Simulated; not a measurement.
# Th4C8, r2SCAN with spin-orbit coupling: a self-consistent calculation at fixed positions

Program: an electronic-structure code (development build), plane waves with its own PAW datasets. The cell is a known structure type with other elements put in, then strained and with its atoms displaced. It was generated, and needn't be a real material.

## Input

Lengths are in Å, energies in eV and positions fractional. Keys for the starting density, mixing and convergence are left out.

```yaml
crystal:
  lattice:
    - [5.629172, -0.086464, -0.132384]
    - [-0.086464, 5.932884, -0.264932]
    - [-0.132384, -0.264932, 5.702047]
  atoms:
    - { symbol: Th, position: [0.258453, 0.23393, 0.244171] }
    - { symbol: Th, position: [0.746094, 0.749538, 0.255814] }
    - { symbol: Th, position: [0.255345, 0.764887, 0.757553] }
    - { symbol: Th, position: [0.751673, 0.257563, 0.74512] }
    - { symbol: C, position: [0.905441, 0.890535, 0.898066] }
    - { symbol: C, position: [0.098374, 0.084415, 0.908754] }
    - { symbol: C, position: [0.901131, 0.107112, 0.086931] }
    - { symbol: C, position: [0.110098, 0.88484, 0.105739] }
    - { symbol: C, position: [0.619205, 0.618437, 0.603522] }
    - { symbol: C, position: [0.387945, 0.401699, 0.599231] }
    - { symbol: C, position: [0.599648, 0.389305, 0.400738] }
    - { symbol: C, position: [0.397001, 0.609534, 0.400196] }
kpoints:
  mp_grid: { grid: [3, 3, 3], shift: [0.0, 0.5, 0.5] }
magnetization:
  noncollinear: true
  spin_orbit: true
scf:
  occupations: { method: fermi_dirac }
hamiltonian:
  pseudopotentials: { kind: paw_fr }
  xc: r2scan
basis:
  ecutwfc: 500
```

## Result

- Free energy: -54849.4485 eV per cell, -4570.7874 eV per atom (its zero depends on the PAW datasets)
- Energy extrapolated to zero smearing: -54849.3151 eV per cell
- Valence electrons: 80
- k-points at the start of the run: 14
- Spin: spinor wavefunctions, with every site's spin moment under 0.01 μB

Electrons near each atom are the smooth valence density's integral over a sphere (radii in Å: Th 1.40, C 1.06). The spheres may overlap, only waves up to 11 Å⁻¹ are summed, and the values aren't ionic charges.

| Atom | Electrons |
|---|---|
| Th 1 | 9.16 |
| Th 2 | 8.79 |
| Th 3 | 9.01 |
| Th 4 | 8.80 |
| C 5 | 4.43 |
| C 6 | 4.64 |
| C 7 | 4.39 |
| C 8 | 4.28 |
| C 9 | 4.12 |
| C 10 | 4.14 |
| C 11 | 4.23 |
| C 12 | 4.16 |

Long-wave Fourier components of the smooth valence density, as the integral over the cell of the density times exp(-iG·r), in electrons:

| h k l | d, Å | Re | Im |
|---|---|---|---|
| 0 1 0 | 5.912 | 1.55 | 0.91 |
| 0 0 1 | 5.679 | 0.32 | 0.03 |
| 1 0 0 | 5.622 | -0.46 | -0.30 |
| 0 1 -1 | 4.298 | 16.1 | 0.29 |
| 1 -1 0 | 4.143 | 14.8 | -1.92 |
| 1 0 -1 | 4.097 | 16.1 | -1.77 |
| 1 1 0 | 4.008 | 14.8 | -1.54 |
| 0 1 1 | 3.919 | 14.6 | -0.17 |
| 1 0 1 | 3.902 | 14.7 | -0.47 |
| 1 1 -1 | 3.436 | 0.58 | -15.0 |
| 1 -1 1 | 3.394 | -0.41 | -14.8 |
| 1 -1 -1 | 3.303 | 0.12 | 13.0 |
| 1 1 1 | 3.135 | 1.30 | 11.9 |
| 0 2 0 | 2.956 | -11.2 | 0.46 |

This state isn't known to be the ground state.
